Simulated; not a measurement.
# Mg5Au5, r2SCAN: a self-consistent calculation at fixed positions

Program: an electronic-structure code (development build), plane waves with its own PAW datasets. The cell is a slab in vacuum. It was generated, and needn't be a real material.

## Input

Lengths are in Å, energies in eV and positions fractional. Keys for the starting density, mixing and convergence are left out.

```yaml
crystal:
  lattice:
    - [3.211817, 0.0, 0.0]
    - [0.023358, 3.275542, 0.0]
    - [0.0, 0.0, 26.977845]
  atoms:
    - { symbol: Mg, position: [0.58825, 0.402638, 0.030191] }
    - { symbol: Mg, position: [0.527519, 0.380365, 0.139563] }
    - { symbol: Mg, position: [0.481557, 0.505157, 0.253676] }
    - { symbol: Mg, position: [0.353225, 0.533197, 0.371517] }
    - { symbol: Mg, position: [0.434956, 0.515734, 0.495027] }
    - { symbol: Au, position: [0.983266, 0.938663, 0.0889] }
    - { symbol: Au, position: [0.98673, 0.976509, 0.209916] }
    - { symbol: Au, position: [0.953395, 0.977561, 0.328548] }
    - { symbol: Au, position: [0.98305, 0.933112, 0.414859] }
    - { symbol: Au, position: [0.063693, 0.976583, 0.532748] }
kpoints:
  mp_grid: { grid: [6, 6, 1], shift: [0.5, 0.5, 0.0] }
magnetization:
  spin_polarized: false
scf:
  occupations: { method: fermi_dirac }
  lower_state_search: "off"
hamiltonian:
  pseudopotentials: { kind: paw }
  xc: r2scan
basis:
  ecutwfc: 500
```

## Result

- Free energy: -75448.7341 eV per cell, -7544.8734 eV per atom (its zero depends on the PAW datasets)
- Energy extrapolated to zero smearing: -75448.7014 eV per cell
- Valence electrons: 145
- k-points at the start of the run: 18
- Spin: not polarised

Electrons near each atom are the smooth valence density's integral over a sphere (radii in Å: Mg 1.40, Au 1.40). The spheres may overlap, only waves up to 11 Å⁻¹ are summed, and the values aren't ionic charges.

| Atom | Electrons |
|---|---|
| Mg 1 | 8.98 |
| Mg 2 | 9.25 |
| Mg 3 | 9.30 |
| Mg 4 | 10.28 |
| Mg 5 | 9.66 |
| Au 6 | 18.07 |
| Au 7 | 18.04 |
| Au 8 | 18.30 |
| Au 9 | 18.33 |
| Au 10 | 18.02 |

Long-wave Fourier components of the smooth valence density, as its integral over the cell times exp(-iG·r), in electrons:

| h k l | d, Å | Re | Im |
|---|---|---|---|
| 0 0 1 | 26.978 | -23.9 | -77.6 |
| 0 0 2 | 13.489 | 14.4 | -3.74 |
| 0 0 3 | 8.993 | -12.3 | -18.1 |
| 0 0 4 | 6.745 | 1.34 | -16.5 |
| 0 0 5 | 5.396 | -5.76 | 6.65 |
| 0 0 6 | 4.496 | -2.23 | -30.7 |
| 0 0 7 | 3.854 | -21.9 | 19.9 |
| 0 0 8 | 3.372 | 4.08 | -1.79 |
| 0 1 0 | 3.276 | 27.4 | 8.75 |
| 0 1 1 | 3.252 | -6.88 | -26.2 |
| 0 1 -1 | 3.252 | -16.5 | 2.63 |
| 1 0 0 | 3.212 | 28.8 | -2.24 |
| 1 0 1 | 3.189 | -11.5 | -0.63 |
| 1 0 -1 | 3.189 | -17.5 | 30.5 |

This state isn't known to be the ground state.
